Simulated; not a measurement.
# Rb3Cl6Sc, r2SCAN: a self-consistent calculation at fixed positions

Program: an electronic-structure code (development build), plane waves with its own PAW datasets. The cell is strained, with displaced atoms. It was generated, and needn't be a real material.

## Input

Lengths are in Å, energies in eV and positions fractional. Keys for the starting density, mixing and convergence are left out.

```yaml
crystal:
  lattice:
    - [-0.012658, 5.286583, 5.361469]
    - [5.390162, -0.060832, 5.409643]
    - [5.427222, 5.371818, -0.097893]
  atoms:
    - { symbol: Rb, position: [0.259995, 0.265708, 0.230662] }
    - { symbol: Rb, position: [0.774023, 0.719174, 0.763901] }
    - { symbol: Rb, position: [0.461981, 0.532877, 0.514393] }
    - { symbol: Cl, position: [0.21831, 0.788606, 0.744892] }
    - { symbol: Cl, position: [0.763864, 0.204556, 0.763128] }
    - { symbol: Cl, position: [0.731828, 0.2608, 0.231745] }
    - { symbol: Cl, position: [0.238077, 0.77791, 0.202476] }
    - { symbol: Cl, position: [0.745283, 0.760834, 0.252319] }
    - { symbol: Cl, position: [0.198242, 0.258756, 0.775173] }
    - { symbol: Sc, position: [0.992161, 0.988144, 0.04297] }
kpoints:
  mp_grid: { grid: [3, 3, 3], shift: [0.5, 0.5, 0.0] }
magnetization:
  spin_polarized: false
scf:
  occupations: { method: fermi_dirac }
  lower_state_search: "off"
hamiltonian:
  pseudopotentials: { kind: paw }
  xc: r2scan
basis:
  ecutwfc: 500
```

## Result

- Free energy: -18497.6795 eV per cell, -1849.7680 eV per atom (its zero depends on the PAW datasets)
- Energy extrapolated to zero smearing: -18497.6795 eV per cell
- Valence electrons: 80
- k-points at the start of the run: 14
- Spin: not polarised

Electrons near each atom are the smooth valence density's integral over a sphere (radii in Å: Rb 1.40, Cl 1.28, Sc 1.40). The spheres may overlap, only waves up to 11 Å⁻¹ are summed, and the values aren't ionic charges.

| Atom | Electrons |
|---|---|
| Rb 1 | 7.42 |
| Rb 2 | 7.43 |
| Rb 3 | 7.61 |
| Cl 4 | 6.26 |
| Cl 5 | 6.23 |
| Cl 6 | 6.24 |
| Cl 7 | 6.34 |
| Cl 8 | 6.25 |
| Cl 9 | 6.24 |
| Sc 10 | 9.52 |

Long-wave Fourier components of the smooth valence density, as its integral over the cell times exp(-iG·r), in electrons:

| h k l | d, Å | Re | Im |
|---|---|---|---|
| 0 0 1 | 6.323 | 6.79 | -1.32 |
| 0 1 0 | 6.266 | 3.89 | 1.90 |
| 1 0 0 | 6.191 | 5.99 | -0.82 |
| 1 1 1 | 6.172 | 4.31 | -0.56 |
| 1 1 0 | 5.433 | 13.7 | 1.36 |
| 0 1 1 | 5.415 | 13.0 | -3.42 |
| 1 0 1 | 5.358 | 13.7 | 2.85 |
| 0 1 -1 | 3.868 | 14.0 | 0.27 |
| 1 0 -1 | 3.853 | 13.9 | -1.48 |
| 1 2 1 | 3.818 | 13.6 | 1.09 |
| 1 1 2 | 3.817 | 14.1 | -8.36 |
| 1 -1 0 | 3.800 | 13.8 | 0.39 |
| 2 1 1 | 3.764 | 14.0 | -2.47 |
| 1 1 -1 | 3.305 | 0.43 | 1.62 |

This state isn't known to be the ground state.
